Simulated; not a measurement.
# Bi2Ag2Cs4, r2SCAN: a self-consistent calculation at fixed positions

Program: an electronic-structure code (development build), plane waves with its own PAW datasets. The cell is a known structure type with other elements put in, at an estimated volume, with no exact symmetry. It was generated, and needn't be a real material.

## Input

Lengths are in Å, energies in eV and positions fractional. Keys for the starting density, mixing and convergence are left out.

```yaml
crystal:
  lattice:
    - [5.77527767, 4.69726816, 0.07877092]
    - [5.62717063, -4.51063277, 0.05788915]
    - [-0.08191853, -0.01577331, -6.57035812]
  atoms:
    - { symbol: Bi, position: [0.243286, 0.752564, 0.738664] }
    - { symbol: Bi, position: [0.766367, 0.218151, 0.252841] }
    - { symbol: Ag, position: [0.502921, 0.484157, 0.983999] }
    - { symbol: Ag, position: [0.510384, 0.491451, 0.511893] }
    - { symbol: Cs, position: [0.693004, 0.977869, 0.747048] }
    - { symbol: Cs, position: [0.312582, 0.00219, 0.240202] }
    - { symbol: Cs, position: [0.980159, 0.668465, 0.257365] }
    - { symbol: Cs, position: [0.009819, 0.33141, 0.765385] }
kpoints:
  mp_grid: { grid: [3, 3, 3], shift: [0.5, 0.0, 0.0] }
magnetization:
  spin_polarized: false
scf:
  occupations: { method: fermi_dirac }
  lower_state_search: "off"
hamiltonian:
  pseudopotentials: { kind: paw }
  xc: r2scan
basis:
  ecutwfc: 500
```

## Result

- Free energy: -62776.7443 eV per cell, -7847.0930 eV per atom (its zero depends on the PAW datasets)
- Energy extrapolated to zero smearing: -62776.7438 eV per cell
- Valence electrons: 104
- k-points at the start of the run: 14
- Spin: not polarised

Electrons near each atom are the smooth valence density's integral over a sphere (radii in Å: Bi 1.40, Ag 1.40, Cs 1.40). The spheres may overlap, only waves up to 11 Å⁻¹ are summed, and the values aren't ionic charges.

| Atom | Electrons |
|---|---|
| Bi 1 | 12.94 |
| Bi 2 | 12.92 |
| Ag 3 | 17.95 |
| Ag 4 | 17.96 |
| Cs 5 | 6.69 |
| Cs 6 | 6.69 |
| Cs 7 | 6.69 |
| Cs 8 | 6.69 |

Long-wave Fourier components of the smooth valence density, as its integral over the cell times exp(-iG·r), in electrons:

| h k l | d, Å | Re | Im |
|---|---|---|---|
| 1 0 0 | 7.276 | -24.3 | 1.96 |
| 0 1 0 | 7.050 | -25.0 | -1.56 |
| 0 0 1 | 6.569 | -0.57 | 2.97 |
| 1 1 0 | 5.698 | 46.0 | 2.23 |
| 1 0 -1 | 4.922 | -13.7 | 2.73 |
| 0 1 -1 | 4.835 | 14.1 | 2.90 |
| 1 0 1 | 4.831 | 13.8 | -3.94 |
| 0 1 1 | 4.777 | -13.7 | -7.00 |
| 1 -1 0 | 4.602 | 1.55 | -0.88 |
| 1 1 -1 | 4.357 | -1.11 | -2.18 |
| 1 1 1 | 4.253 | -1.36 | 2.99 |
| 1 -1 -1 | 3.776 | 13.0 | -2.30 |
| 1 -1 1 | 3.762 | -11.6 | 2.77 |
| 2 0 0 | 3.638 | 11.6 | -0.53 |

This state isn't known to be the ground state.
